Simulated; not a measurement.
# P2Ir2Ba, a composed functional: a self-consistent calculation at fixed positions

Program: an electronic-structure code (development build), plane waves with its own PAW datasets. The cell matches entry 1531850 of the Crystallography Open Database, at 0.995 times its volume per atom.

## Input

Lengths are in Å, energies in eV and positions fractional. Keys for the starting density, mixing and convergence are left out.

```yaml
crystal:
  lattice:
    - [0.0, 3.939144, 0.0]
    - [3.939144, 0.0, 0.0]
    - [1.969572, 1.969572, -6.275078]
  atoms:
    - { symbol: P, position: [0.3523, 0.3523, 0.2954] }
    - { symbol: P, position: [0.6477, 0.6477, 0.7046] }
    - { symbol: Ir, position: [0.75, 0.25, 0.5], spin: 1.0 }
    - { symbol: Ir, position: [0.25, 0.75, 0.5], spin: 1.0 }
    - { symbol: Ba, position: [0.0, 0.0, 0.0] }
kpoints:
  mp_grid: { grid: [3, 3, 2], shift: [0, 0, 0] }
magnetization:
  spin_polarized: true
scf:
  occupations: { method: fermi_dirac }
hamiltonian:
  pseudopotentials: { kind: paw }
  xc:
    exchange: pbe
    correlation: pbe
    exx: { coeff: 0.171, omega: 0.317 }
basis:
  ecutwfc: 420
```

## Result

The hybrid ran on the mesh above. Its free energy and density were then corrected to a 5×5×3 mesh, by adding the change that a PBE run showed between the two meshes.

- Free energy: -31342.3733 eV per cell, -6268.4747 eV per atom (its zero depends on the PAW datasets)
- Valence electrons: 54
- k-points at the start of the run: 8
- Spin: collinear, with every site's spin moment under 0.01 μB

Electrons near each atom are the smooth valence density's integral over a sphere (radii in Å: P 1.39, Ir 1.40, Ba 1.40). The spheres may overlap, only waves up to 11 Å⁻¹ are summed, and the values aren't ionic charges.

| Atom | Electrons |
|---|---|
| P 1 | 5.17 |
| P 2 | 5.17 |
| Ir 3 | 16.38 |
| Ir 4 | 16.38 |
| Ba 5 | 7.40 |

Long-wave Fourier components of the smooth valence density, as its integral over the cell times exp(-iG·r), in electrons:

| h k l | d, Å | Re | Im |
|---|---|---|---|
| 0 0 1 | 6.275 | -24.5 | 0.00 |
| 0 1 0 | 3.758 | 1.67 | 0.00 |
| 0 1 1 | 3.758 | 1.67 | 0.00 |
| 1 0 0 | 3.758 | 1.67 | 0.00 |
| 1 0 1 | 3.758 | 1.67 | 0.00 |
| 0 0 2 | 3.138 | 20.9 | 0.00 |
| 0 1 2 | 2.868 | 5.97 | 0.00 |
| 0 1 -1 | 2.868 | 5.98 | 0.00 |
| 1 0 2 | 2.868 | 5.97 | 0.00 |
| 1 0 -1 | 2.868 | 5.98 | 0.00 |
| 1 1 1 | 2.785 | -12.5 | 0.00 |
| 1 -1 0 | 2.785 | -12.6 | 0.00 |
| 1 1 0 | 2.546 | 18.4 | 0.00 |
| 1 1 2 | 2.546 | 18.4 | 0.00 |

This state isn't known to be the ground state.
